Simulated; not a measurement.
# Hg4I4, r2SCAN: a self-consistent calculation at fixed positions

Program: an electronic-structure code (development build), plane waves with its own PAW datasets. The cell matches entry 1011078 of the Crystallography Open Database, at 1.020 times its volume per atom.

## Input

Lengths are in Å, energies in eV and positions fractional. Keys for the starting density, mixing and convergence are left out.

```yaml
crystal:
  lattice:
    - [4.95266646, 0.0, 0.0]
    - [0.0, 4.95266646, 0.0]
    - [0.0, 0.0, 11.68708488]
  atoms:
    - { symbol: Hg, position: [0.0, 0.0, 0.116] }
    - { symbol: Hg, position: [0.5, 0.5, 0.616] }
    - { symbol: Hg, position: [0.5, 0.5, 0.384] }
    - { symbol: Hg, position: [0.0, 0.0, 0.884] }
    - { symbol: I, position: [0.0, 0.0, 0.347] }
    - { symbol: I, position: [0.5, 0.5, 0.847] }
    - { symbol: I, position: [0.5, 0.5, 0.153] }
    - { symbol: I, position: [0.0, 0.0, 0.653] }
kpoints:
  mp_grid: { grid: [4, 4, 2], shift: [0.5, 0.5, 0.5] }
magnetization:
  spin_polarized: false
scf:
  occupations: { method: fermi_dirac, width: 0.0349 }
  lower_state_search: "off"
hamiltonian:
  pseudopotentials: { kind: paw }
  xc: r2scan
basis:
  ecutwfc: 500
```

## Result

- Free energy: -85425.8391 eV per cell, -10678.2299 eV per atom (its zero depends on the PAW datasets)
- Energy extrapolated to zero smearing: -85425.8391 eV per cell
- Valence electrons: 148
- k-points at the start of the run: 3
- Spin: not polarised

Electrons near each atom are the smooth valence density's integral over a sphere (radii in Å: Hg 1.40, I 1.40). The spheres may overlap, only waves up to 11 Å⁻¹ are summed, and the values aren't ionic charges.

| Atom | Electrons |
|---|---|
| Hg 1 | 18.52 |
| Hg 2 | 18.52 |
| Hg 3 | 18.52 |
| Hg 4 | 18.52 |
| I 5 | 15.09 |
| I 6 | 15.09 |
| I 7 | 15.09 |
| I 8 | 15.09 |

Long-wave Fourier components of the smooth valence density, as its integral over the cell times exp(-iG·r), in electrons:

| h k l | d, Å | Re | Im |
|---|---|---|---|
| 0 0 2 | 5.843 | -12.1 | 0.00 |
| 0 1 1 | 4.560 | 17.5 | 0.00 |
| 0 1 -1 | 4.560 | 17.5 | 0.00 |
| 1 0 1 | 4.560 | 17.5 | 0.00 |
| 1 0 -1 | 4.560 | 17.5 | 0.00 |
| 1 1 0 | 3.502 | 101 | 0.00 |
| 1 -1 0 | 3.502 | 101 | 0.00 |
| 0 1 3 | 3.062 | 10.7 | 0.00 |
| 0 1 -3 | 3.062 | 10.7 | 0.00 |
| 1 0 3 | 3.062 | 10.7 | 0.00 |
| 1 0 -3 | 3.062 | 10.7 | 0.00 |
| 1 1 2 | 3.004 | -8.21 | 0.00 |
| 1 1 -2 | 3.004 | -8.21 | 0.00 |
| 1 -1 2 | 3.004 | -8.21 | 0.00 |

This state isn't known to be the ground state.
